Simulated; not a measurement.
# Se2YRb, r2SCAN: a self-consistent calculation at fixed positions

Program: an electronic-structure code (development build), plane waves with its own PAW datasets. The cell is a known structure type with other elements put in, at an estimated volume, with no exact symmetry. It was generated, and needn't be a real material.

## Input

Lengths are in Å, energies in eV and positions fractional. Keys for the starting density, mixing and convergence are left out.

```yaml
crystal:
  lattice:
    - [2.09469641, 3.62965556, 0.00012219]
    - [-2.09337039, 3.62889039, -0.0020351]
    - [0.00353238, -2.42154908, 7.70975196]
  atoms:
    - { symbol: Se, position: [0.212519, 0.265831, 0.690239] }
    - { symbol: Se, position: [0.706614, 0.809172, 0.271654] }
    - { symbol: "Y", position: [0.51355, 0.463699, 0.52894] }
    - { symbol: Rb, position: [0.042437, 0.984468, 0.991832] }
kpoints:
  mp_grid: { grid: [5, 5, 3], shift: [0.0, 0.0, 0.5] }
magnetization:
  spin_polarized: false
scf:
  occupations: { method: fermi_dirac, width: 0.0198 }
  lower_state_search: "off"
hamiltonian:
  pseudopotentials: { kind: paw }
  xc: r2scan
basis:
  ecutwfc: 500
```

## Result

- Free energy: -18101.0554 eV per cell, -4525.2638 eV per atom (its zero depends on the PAW datasets)
- Energy extrapolated to zero smearing: -18101.0554 eV per cell
- Valence electrons: 52
- k-points at the start of the run: 38
- Spin: not polarised

Electrons near each atom are the smooth valence density's integral over a sphere (radii in Å: Se 1.40, Y 1.40, Rb 1.40). The spheres may overlap, only waves up to 11 Å⁻¹ are summed, and the values aren't ionic charges.

| Atom | Electrons |
|---|---|
| Se 1 | 15.32 |
| Se 2 | 15.08 |
| Y 3 | 8.84 |
| Rb 4 | 7.52 |

Long-wave Fourier components of the smooth valence density, as its integral over the cell times exp(-iG·r), in electrons:

| h k l | d, Å | Re | Im |
|---|---|---|---|
| 0 0 1 | 7.709 | -9.15 | 1.05 |
| 0 0 2 | 3.855 | -9.87 | -6.98 |
| 1 1 -1 | 3.586 | 2.48 | -3.42 |
| 1 0 0 | 3.585 | -1.67 | -0.94 |
| 0 1 0 | 3.583 | 2.26 | -1.74 |
| 1 1 0 | 3.462 | -13.0 | -0.36 |
| 0 1 -1 | 3.462 | -11.8 | 10.9 |
| 1 0 -1 | 3.461 | -12.2 | -4.06 |
| 1 1 -2 | 3.075 | 28.9 | -3.12 |
| 1 0 1 | 3.074 | 29.6 | 5.62 |
| 0 1 1 | 3.071 | 30.1 | -1.49 |
| 0 1 -2 | 2.856 | 6.76 | -6.39 |
| 1 1 1 | 2.854 | 6.64 | 0.76 |
| 1 0 -2 | 2.854 | 9.63 | -2.58 |

This state isn't known to be the ground state.
